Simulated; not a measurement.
# Hg2Cs4Se4, a composed functional: a self-consistent calculation at fixed positions

Program: an electronic-structure code (development build), plane waves with its own PAW datasets. The cell is a slab in vacuum. It was generated, and needn't be a real material.

## Input

Lengths are in Å, energies in eV and positions fractional. Keys for the starting density, mixing and convergence are left out.

```yaml
crystal:
  lattice:
    - [8.124952, 0.0, 0.0]
    - [0.136024, -4.466392, 0.0]
    - [0.0, 0.0, 20.093704]
  atoms:
    - { symbol: Hg, position: [0.509642, 0.014179, 0.125044] }
    - { symbol: Hg, position: [0.032812, 0.997062, 0.374827] }
    - { symbol: Cs, position: [0.401138, 0.479328, 0.292879] }
    - { symbol: Cs, position: [0.61947, 0.455058, 0.46025] }
    - { symbol: Cs, position: [0.89937, 0.474781, 0.206074] }
    - { symbol: Cs, position: [0.107382, 0.51102, 0.040149] }
    - { symbol: Se, position: [0.235737, 0.000494, 0.170663] }
    - { symbol: Se, position: [0.779578, 0.967908, 0.080057] }
    - { symbol: Se, position: [0.752521, 0.961098, 0.325601] }
    - { symbol: Se, position: [0.288519, 0.976657, 0.423074] }
kpoints:
  mp_grid: { grid: [3, 4, 1], shift: [0.5, 0.0, 0.0] }
magnetization:
  spin_polarized: false
scf:
  occupations: { method: fermi_dirac }
  lower_state_search: "off"
hamiltonian:
  pseudopotentials: { kind: paw }
  xc: { exchange: rpw86, correlation: lda }
basis:
  ecutwfc: 420
```

## Result

- Free energy: -73306.1371 eV per cell, -7330.6137 eV per atom (its zero depends on the PAW datasets)
- Energy extrapolated to zero smearing: -73306.1369 eV per cell
- Valence electrons: 140
- k-points at the start of the run: 7
- Spin: not polarised

Electrons near each atom are the smooth valence density's integral over a sphere (radii in Å: Hg 1.40, Cs 1.40, Se 1.40). The spheres may overlap, only waves up to 11 Å⁻¹ are summed, and the values aren't ionic charges.

| Atom | Electrons |
|---|---|
| Hg 1 | 18.71 |
| Hg 2 | 18.73 |
| Cs 3 | 6.71 |
| Cs 4 | 6.67 |
| Cs 5 | 6.71 |
| Cs 6 | 6.67 |
| Se 7 | 15.12 |
| Se 8 | 15.11 |
| Se 9 | 15.07 |
| Se 10 | 15.18 |

Long-wave Fourier components of the smooth valence density, as its integral over the cell times exp(-iG·r), in electrons:

| h k l | d, Å | Re | Im |
|---|---|---|---|
| 0 0 1 | 20.094 | 0.25 | -92.3 |
| 0 0 2 | 10.047 | -0.02 | -0.87 |
| 1 0 0 | 8.121 | 0.74 | -1.91 |
| 1 0 1 | 7.529 | -6.83 | 7.90 |
| 1 0 -1 | 7.529 | -4.56 | 9.67 |
| 0 0 3 | 6.698 | -1.07 | -51.8 |
| 1 0 2 | 6.316 | 3.02 | 17.6 |
| 1 0 -2 | 6.316 | -5.20 | -18.9 |
| 1 0 3 | 5.167 | 20.2 | 17.6 |
| 1 0 -3 | 5.167 | 24.6 | 16.0 |
| 0 0 4 | 5.023 | -42.6 | -0.07 |
| 0 1 0 | 4.466 | 63.7 | 4.07 |
| 0 1 1 | 4.360 | 2.49 | -45.7 |
| 0 1 -1 | 4.360 | -2.53 | 44.9 |

This state isn't known to be the ground state.
